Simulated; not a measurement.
# Cs2CdCl4, r2SCAN: a self-consistent calculation at fixed positions

Program: an electronic-structure code (development build), plane waves with its own PAW datasets. The cell is strained, with displaced atoms. It was generated, and needn't be a real material.

## Input

Lengths are in Å, energies in eV and positions fractional. Keys for the starting density, mixing and convergence are left out.

```yaml
crystal:
  lattice:
    - [-0.058481, 5.117923, 0.214464]
    - [5.13389, -0.058481, -0.180646]
    - [2.827562, 2.1856, -8.472688]
  atoms:
    - { symbol: Cs, position: [0.364192, 0.359996, 0.283332] }
    - { symbol: Cs, position: [0.650723, 0.638979, 0.704412] }
    - { symbol: Cd, position: [0.004287, 0.986974, 0.008459] }
    - { symbol: Cl, position: [0.145439, 0.155114, 0.701694] }
    - { symbol: Cl, position: [0.854302, 0.854391, 0.294996] }
    - { symbol: Cl, position: [0.493873, 0.016831, 0.998657] }
    - { symbol: Cl, position: [0.995671, 0.501258, 0.995068] }
kpoints:
  mp_grid: { grid: [4, 4, 2], shift: [0.0, 0.0, 0.5] }
magnetization:
  spin_polarized: false
scf:
  occupations: { method: fermi_dirac }
  lower_state_search: "off"
hamiltonian:
  pseudopotentials: { kind: paw }
  xc: r2scan
total_charge: -1
basis:
  ecutwfc: 500
```

## Result

- Free energy: -23979.2014 eV per cell, -3425.6002 eV per atom (its zero depends on the PAW datasets)
- Energy extrapolated to zero smearing: -23979.1622 eV per cell
- Valence electrons: 67
- k-points at the start of the run: 16
- Spin: not polarised

Electrons near each atom are the smooth valence density's integral over a sphere (radii in Å: Cs 1.40, Cd 1.40, Cl 1.28). The spheres may overlap, only waves up to 11 Å⁻¹ are summed, and the values aren't ionic charges.

| Atom | Electrons |
|---|---|
| Cs 1 | 6.71 |
| Cs 2 | 6.72 |
| Cd 3 | 18.94 |
| Cl 4 | 6.27 |
| Cl 5 | 6.30 |
| Cl 6 | 6.33 |
| Cl 7 | 6.33 |

Long-wave Fourier components of the smooth valence density, as its integral over the cell times exp(-iG·r), in electrons:

| h k l | d, Å | Re | Im |
|---|---|---|---|
| 0 0 1 | 8.453 | 24.3 | -0.90 |
| 1 0 0 | 5.000 | 16.7 | -0.18 |
| 0 1 1 | 4.999 | 17.0 | -0.58 |
| 0 1 0 | 4.814 | 16.0 | 0.60 |
| 1 0 1 | 4.780 | 16.3 | -1.13 |
| 0 0 2 | 4.226 | 8.94 | -2.17 |
| 1 0 -1 | 3.946 | 14.9 | -0.38 |
| 0 1 2 | 3.926 | 15.0 | -0.30 |
| 0 1 -1 | 3.669 | 13.9 | 1.77 |
| 1 -1 0 | 3.650 | 23.3 | -2.57 |
| 1 0 2 | 3.639 | 14.0 | -1.79 |
| 1 1 1 | 3.583 | 23.0 | -0.14 |
| 1 -1 -1 | 3.489 | 1.82 | -1.29 |
| 1 1 0 | 3.310 | 2.40 | 1.11 |

This state isn't known to be the ground state.
